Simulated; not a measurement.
# Tm2Ru4Ge4, a composed functional: a self-consistent calculation at fixed positions

Program: an electronic-structure code (development build), plane waves with its own PAW datasets. The cell is a slab in vacuum. It was generated, and needn't be a real material.

## Input

Lengths are in Å, energies in eV and positions fractional. Keys for the starting density, mixing and convergence are left out.

```yaml
crystal:
  lattice:
    - [4.134803, 0.0, 0.0]
    - [0.042334, -4.168682, 0.0]
    - [0.0, 0.0, 22.670203]
  atoms:
    - { symbol: Tm, position: [0.058241, 0.920451, 0.026191] }
    - { symbol: Tm, position: [0.551066, 0.439516, 0.244744] }
    - { symbol: Ru, position: [0.555153, 0.924612, 0.134196] }
    - { symbol: Ru, position: [0.044585, 0.420092, 0.349541] }
    - { symbol: Ru, position: [0.061244, 0.447416, 0.134199] }
    - { symbol: Ru, position: [0.55305, 0.945002, 0.351719] }
    - { symbol: Ge, position: [0.572851, 0.435548, 0.083343] }
    - { symbol: Ge, position: [0.035208, 0.930102, 0.296238] }
    - { symbol: Ge, position: [0.050817, 0.925632, 0.186357] }
    - { symbol: Ge, position: [0.540086, 0.4297, 0.40593] }
kpoints:
  mp_grid: { grid: [4, 4, 1], shift: [0.0, 0.0, 0.0] }
magnetization:
  spin_polarized: false
scf:
  occupations: { method: gaussian, width: 0.0138 }
  lower_state_search: "off"
hamiltonian:
  pseudopotentials: { kind: paw }
  xc: { exchange: { b88: 0.88, rpw86: 0.12 }, correlation: vwn5 }
basis:
  ecutwfc: 420
```

## Result

- Free energy: -67227.5936 eV per cell, -6722.7594 eV per atom (its zero depends on the PAW datasets)
- Energy extrapolated to zero smearing: -67227.5911 eV per cell
- Valence electrons: 166
- k-points at the start of the run: 10
- Spin: not polarised

Electrons near each atom are the smooth valence density's integral over a sphere (radii in Å: Tm 1.40, Ru 1.40, Ge 1.40). The spheres may overlap, only waves up to 11 Å⁻¹ are summed, and the values aren't ionic charges.

| Atom | Electrons |
|---|---|
| Tm 1 | 20.88 |
| Tm 2 | 20.96 |
| Ru 3 | 15.56 |
| Ru 4 | 15.43 |
| Ru 5 | 15.57 |
| Ru 6 | 15.42 |
| Ge 7 | 13.66 |
| Ge 8 | 13.65 |
| Ge 9 | 13.73 |
| Ge 10 | 13.26 |

Long-wave Fourier components of the smooth valence density, as its integral over the cell times exp(-iG·r), in electrons:

| h k l | d, Å | Re | Im |
|---|---|---|---|
| 0 0 1 | 22.670 | 27.5 | -117 |
| 0 0 2 | 11.335 | -22.9 | -11.5 |
| 0 0 3 | 7.557 | 20.8 | -28.1 |
| 0 0 4 | 5.668 | -24.0 | -20.5 |
| 0 0 5 | 4.534 | 4.60 | 10.5 |
| 0 1 0 | 4.169 | -1.19 | 2.47 |
| 1 0 0 | 4.135 | 0.38 | 1.23 |
| 0 1 1 | 4.100 | 13.3 | 17.2 |
| 0 1 -1 | 4.100 | 15.7 | 5.03 |
| 1 0 1 | 4.067 | 20.5 | -0.44 |
| 1 0 -1 | 4.067 | 14.0 | -10.7 |
| 0 1 2 | 3.913 | 14.6 | -0.66 |
| 0 1 -2 | 3.913 | 0.49 | 8.42 |
| 1 0 2 | 3.884 | 4.96 | -10.7 |

This state isn't known to be the ground state.
